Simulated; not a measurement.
# Zn2Ni2, HSE06: a self-consistent calculation at fixed positions

Program: an electronic-structure code (development build), plane waves with its own PAW datasets. The cell is a known structure type with other elements put in, at an estimated volume. It was generated, and needn't be a real material.

## Input

Lengths are in Å, energies in eV and positions fractional. Keys for the starting density, mixing and convergence are left out.

```yaml
crystal:
  lattice:
    - [1.681146, 2.911829, 0.0]
    - [-1.681146, 2.911829, 0.0]
    - [0.0, 0.0, 5.516524]
  atoms:
    - { symbol: Zn, position: [0.33333, 0.33334, 0.0] }
    - { symbol: Zn, position: [0.66666, 0.66667, 0.5] }
    - { symbol: Ni, position: [0.33333, 0.33334, 0.385], spin: 2.0 }
    - { symbol: Ni, position: [0.66666, 0.66667, 0.885], spin: -2.0 }
kpoints:
  mp_grid: { grid: [4, 4, 2], shift: [0, 0, 0] }
magnetization:
  spin_polarized: true
scf:
  occupations: { method: fermi_dirac }
hamiltonian:
  pseudopotentials: { kind: paw }
  xc: hse06
basis:
  ecutwfc: 420
```

## Result

The hybrid ran on the mesh above. Its free energy and density were then corrected to a 6×6×3 mesh, by adding the change that a PBE run showed between the two meshes.

- Free energy: -18307.5820 eV per cell, -4576.8955 eV per atom (its zero depends on the PAW datasets)
- Valence electrons: 60
- k-points at the start of the run: 8
- Spin: collinear
- Total spin moment of the cell: about 0.2 μB

Electrons near each atom are the smooth valence density's integral over a sphere (radii in Å: Zn 1.40, Ni 1.38). The spheres may overlap, only waves up to 11 Å⁻¹ are summed, and the values aren't ionic charges. The spin moments are the program's own, from other spheres that don't overlap.

| Atom | Electrons | Spin moment, μB |
|---|---|---|
| Zn 1 | 12.38 | 0.01 |
| Zn 2 | 12.38 | 0.01 |
| Ni 3 | 18.38 | 0.10 |
| Ni 4 | 18.38 | 0.10 |

Long-wave Fourier components of the smooth valence density, as its integral over the cell times exp(-iG·r), in electrons:

| h k l | d, Å | Re | Im |
|---|---|---|---|
| 0 1 0 | 2.912 | -21.8 | 0.00 |
| 1 0 0 | 2.912 | -21.8 | 0.00 |
| 1 1 0 | 2.912 | -21.8 | 0.00 |
| 0 0 2 | 2.758 | 19.3 | 26.1 |
| 0 1 1 | 2.575 | -14.5 | 3.09 |
| 0 1 -1 | 2.575 | 14.5 | 3.09 |
| 1 0 1 | 2.575 | -14.5 | 3.09 |
| 1 0 -1 | 2.575 | 14.5 | 3.09 |
| 1 1 1 | 2.575 | 14.5 | -3.09 |
| 1 1 -1 | 2.575 | -14.5 | -3.09 |
| 0 1 2 | 2.002 | -7.74 | -10.5 |
| 0 1 -2 | 2.002 | -7.74 | 10.5 |
| 1 0 2 | 2.002 | -7.74 | -10.5 |
| 1 0 -2 | 2.002 | -7.74 | 10.5 |

This state isn't known to be the ground state.
